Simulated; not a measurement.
# Os6Hf6, PBE: a self-consistent calculation at fixed positions

Program: an electronic-structure code (development build), plane waves with its own PAW datasets. The cell is a slab in vacuum. It was generated, and needn't be a real material.

## Input

Lengths are in Å, energies in eV and positions fractional. Keys for the starting density, mixing and convergence are left out.

```yaml
crystal:
  lattice:
    - [3.238278, 0.0, 0.0]
    - [-0.001472, 3.237189, 0.0]
    - [0.0, 0.0, 29.467978]
  atoms:
    - { symbol: Os, position: [0.495413, 0.514931, 0.080106] }
    - { symbol: Os, position: [0.526398, 0.530505, 0.193363] }
    - { symbol: Os, position: [0.49677, 0.479773, 0.30332] }
    - { symbol: Os, position: [0.496797, 0.524087, 0.410037] }
    - { symbol: Os, position: [0.497988, 0.485886, 0.52205] }
    - { symbol: Os, position: [0.506833, 0.537509, 0.635829] }
    - { symbol: Hf, position: [0.947747, 0.971046, 0.025433] }
    - { symbol: Hf, position: [0.958089, 0.973191, 0.138125] }
    - { symbol: Hf, position: [0.988261, 0.013665, 0.247026] }
    - { symbol: Hf, position: [0.980943, 0.034233, 0.358194] }
    - { symbol: Hf, position: [0.957318, 0.003243, 0.469028] }
    - { symbol: Hf, position: [0.037785, 0.061347, 0.580421] }
kpoints:
  mp_grid: { grid: [6, 6, 1], shift: [0.5, 0.5, 0.0] }
magnetization:
  spin_polarized: false
scf:
  occupations: { method: fermi_dirac }
  lower_state_search: "off"
hamiltonian:
  pseudopotentials: { kind: paw }
  xc: pbe
basis:
  ecutwfc: 420
```

## Result

- Free energy: -162637.9559 eV per cell, -13553.1630 eV per atom (its zero depends on the PAW datasets)
- Energy extrapolated to zero smearing: -162637.8607 eV per cell
- Valence electrons: 252
- k-points at the start of the run: 18
- Spin: not polarised

Electrons near each atom are the smooth valence density's integral over a sphere (radii in Å: Os 1.40, Hf 1.40). The spheres may overlap, only waves up to 11 Å⁻¹ are summed, and the values aren't ionic charges.

| Atom | Electrons |
|---|---|
| Os 1 | 14.93 |
| Os 2 | 15.02 |
| Os 3 | 14.95 |
| Os 4 | 14.96 |
| Os 5 | 14.97 |
| Os 6 | 14.58 |
| Hf 7 | 23.99 |
| Hf 8 | 24.24 |
| Hf 9 | 24.26 |
| Hf 10 | 24.32 |
| Hf 11 | 24.22 |
| Hf 12 | 24.19 |

Long-wave Fourier components of the smooth valence density, as its integral over the cell times exp(-iG·r), in electrons:

| h k l | d, Å | Re | Im |
|---|---|---|---|
| 0 0 1 | 29.468 | -46.9 | -94.2 |
| 0 0 2 | 14.734 | 30.1 | -40.4 |
| 0 0 3 | 9.823 | 0.47 | 0.22 |
| 0 0 4 | 7.367 | -6.46 | -24.8 |
| 0 0 5 | 5.894 | 18.5 | -13.1 |
| 0 0 6 | 4.911 | 1.70 | -2.70 |
| 0 0 7 | 4.210 | 1.02 | -19.9 |
| 0 0 8 | 3.683 | 26.6 | 2.34 |
| 0 0 9 | 3.274 | 2.97 | -51.3 |
| 1 0 0 | 3.238 | 47.9 | 16.0 |
| 0 1 0 | 3.237 | 49.0 | -1.97 |
| 1 0 1 | 3.219 | 11.5 | -16.7 |
| 1 0 -1 | 3.219 | -11.4 | 30.5 |
| 0 1 1 | 3.218 | 2.71 | -10.2 |

This state isn't known to be the ground state.
